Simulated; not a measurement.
# Sb3Ho, r2SCAN: a self-consistent calculation at fixed positions

Program: an electronic-structure code (development build), plane waves with its own PAW datasets. The cell is a known structure type with other elements put in, at an estimated volume. It was generated, and needn't be a real material.

## Input

Lengths are in Å, energies in eV and positions fractional. Keys for the starting density, mixing and convergence are left out.

```yaml
crystal:
  lattice:
    - [4.681588, 0.0, 0.0]
    - [0.0, 4.681588, 0.0]
    - [0.0, 0.0, 4.681588]
  atoms:
    - { symbol: Sb, position: [0.0, 0.5, 0.5] }
    - { symbol: Sb, position: [0.5, 0.0, 0.5] }
    - { symbol: Sb, position: [0.5, 0.5, 0.0] }
    - { symbol: Ho, position: [0.0, 0.0, 0.0] }
kpoints:
  mp_grid: { grid: [4, 4, 4], shift: [0.5, 0.5, 0.5] }
magnetization:
  spin_polarized: false
scf:
  occupations: { method: gaussian, width: 0.2114 }
  lower_state_search: standard
hamiltonian:
  pseudopotentials: { kind: paw }
  xc: r2scan
basis:
  ecutwfc: 500
```

## Result

- Free energy: -30827.2284 eV per cell, -7706.8071 eV per atom (its zero depends on the PAW datasets)
- Energy extrapolated to zero smearing: -30827.0962 eV per cell
- Valence electrons: 66
- k-points at the start of the run: 32 (the crystal's symmetry wasn't imposed)
- Spin: not polarised

Electrons near each atom are the smooth valence density's integral over a sphere (radii in Å: Sb 1.40, Ho 1.40). The spheres may overlap, only waves up to 11 Å⁻¹ are summed, and the values aren't ionic charges.

| Atom | Electrons |
|---|---|
| Sb 1 | 13.08 |
| Sb 2 | 13.08 |
| Sb 3 | 13.08 |
| Ho 4 | 18.91 |

Long-wave Fourier components of the smooth valence density, as its integral over the cell times exp(-iG·r), in electrons:

| h k l | d, Å | Re | Im |
|---|---|---|---|
| 0 0 1 | 4.682 | 5.28 | 0.00 |
| 0 1 0 | 4.682 | 5.28 | 0.00 |
| 1 0 0 | 4.682 | 5.28 | 0.00 |
| 0 1 1 | 3.310 | 4.77 | 0.00 |
| 0 1 -1 | 3.310 | 4.77 | 0.00 |
| 1 0 1 | 3.310 | 4.77 | 0.00 |
| 1 0 -1 | 3.310 | 4.77 | 0.00 |
| 1 1 0 | 3.310 | 4.77 | 0.00 |
| 1 -1 0 | 3.310 | 4.77 | 0.00 |
| 1 1 1 | 2.703 | 36.8 | 0.00 |
| 1 1 -1 | 2.703 | 36.8 | 0.00 |
| 1 -1 1 | 2.703 | 36.8 | 0.00 |
| 1 -1 -1 | 2.703 | 36.8 | 0.00 |
| 0 0 2 | 2.341 | 32.0 | 0.00 |

This state isn't known to be the ground state.
